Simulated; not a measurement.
# In2O6B2, PBE: a self-consistent calculation at fixed positions

Program: an electronic-structure code (development build), plane waves with its own PAW datasets. The cell is strained, with displaced atoms. It was generated, and needn't be a real material.

## Input

Lengths are in Å, energies in eV and positions fractional. Keys for the starting density, mixing and convergence are left out.

```yaml
crystal:
  lattice:
    - [2.447088, 4.057105, 0.133872]
    - [-2.411281, 4.036432, 0.057175]
    - [-2.341361, 1.456303, 5.051039]
  atoms:
    - { symbol: In, position: [0.005781, 0.005158, 0.996438] }
    - { symbol: In, position: [0.489174, 0.993438, 0.502499] }
    - { symbol: O, position: [0.951267, 0.804628, 0.748063] }
    - { symbol: O, position: [0.254882, 0.209634, 0.753943] }
    - { symbol: O, position: [0.54153, 0.501888, 0.744398] }
    - { symbol: O, position: [0.044373, 0.21501, 0.24936] }
    - { symbol: O, position: [0.76869, 0.771821, 0.249283] }
    - { symbol: O, position: [0.478866, 0.487642, 0.261911] }
    - { symbol: B, position: [0.242792, 0.521354, 0.738351] }
    - { symbol: B, position: [0.747614, 0.499158, 0.245142] }
kpoints:
  mp_grid: { grid: [5, 5, 4], shift: [0.5, 0.5, 0.5] }
magnetization:
  spin_polarized: false
scf:
  occupations: { method: fermi_dirac }
  lower_state_search: "off"
hamiltonian:
  pseudopotentials: { kind: paw }
  xc: pbe
basis:
  ecutwfc: 420
```

## Result

- Free energy: -14916.5175 eV per cell, -1491.6517 eV per atom (its zero depends on the PAW datasets)
- Energy extrapolated to zero smearing: -14916.5175 eV per cell
- Valence electrons: 68
- k-points at the start of the run: 50
- Spin: not polarised

Electrons near each atom are the smooth valence density's integral over a sphere (radii in Å: In 1.40, O 0.95, B 1.15). The spheres may overlap, only waves up to 11 Å⁻¹ are summed, and the values aren't ionic charges.

| Atom | Electrons |
|---|---|
| In 1 | 11.80 |
| In 2 | 11.82 |
| O 3 | 5.87 |
| O 4 | 5.93 |
| O 5 | 5.94 |
| O 6 | 5.91 |
| O 7 | 5.96 |
| O 8 | 5.98 |
| B 9 | 5.07 |
| B 10 | 5.76 |

Long-wave Fourier components of the smooth valence density, as the integral over the cell of the density times exp(-iG·r), in electrons:

| h k l | d, Å | Re | Im |
|---|---|---|---|
| 0 0 1 | 5.051 | -0.58 | 0.34 |
| 1 0 0 | 4.081 | 0.31 | -0.18 |
| 0 1 1 | 3.999 | 0.17 | 0.73 |
| 1 1 0 | 3.862 | 0.07 | -1.76 |
| 0 1 0 | 3.644 | 9.00 | -0.13 |
| 1 1 1 | 3.638 | 8.27 | 0.61 |
| 1 0 -1 | 3.581 | 9.49 | 0.80 |
| 1 0 1 | 2.881 | 21.7 | -0.26 |
| 0 1 2 | 2.793 | 21.1 | 0.21 |
| 1 1 -1 | 2.702 | 19.4 | -0.34 |
| 0 0 2 | 2.526 | -12.8 | 0.25 |
| 1 1 2 | 2.481 | 0.03 | -0.35 |
| 0 1 -1 | 2.451 | 0.76 | -1.73 |
| 1 -1 -1 | 2.428 | 4.81 | 0.00 |

This state isn't known to be the ground state.
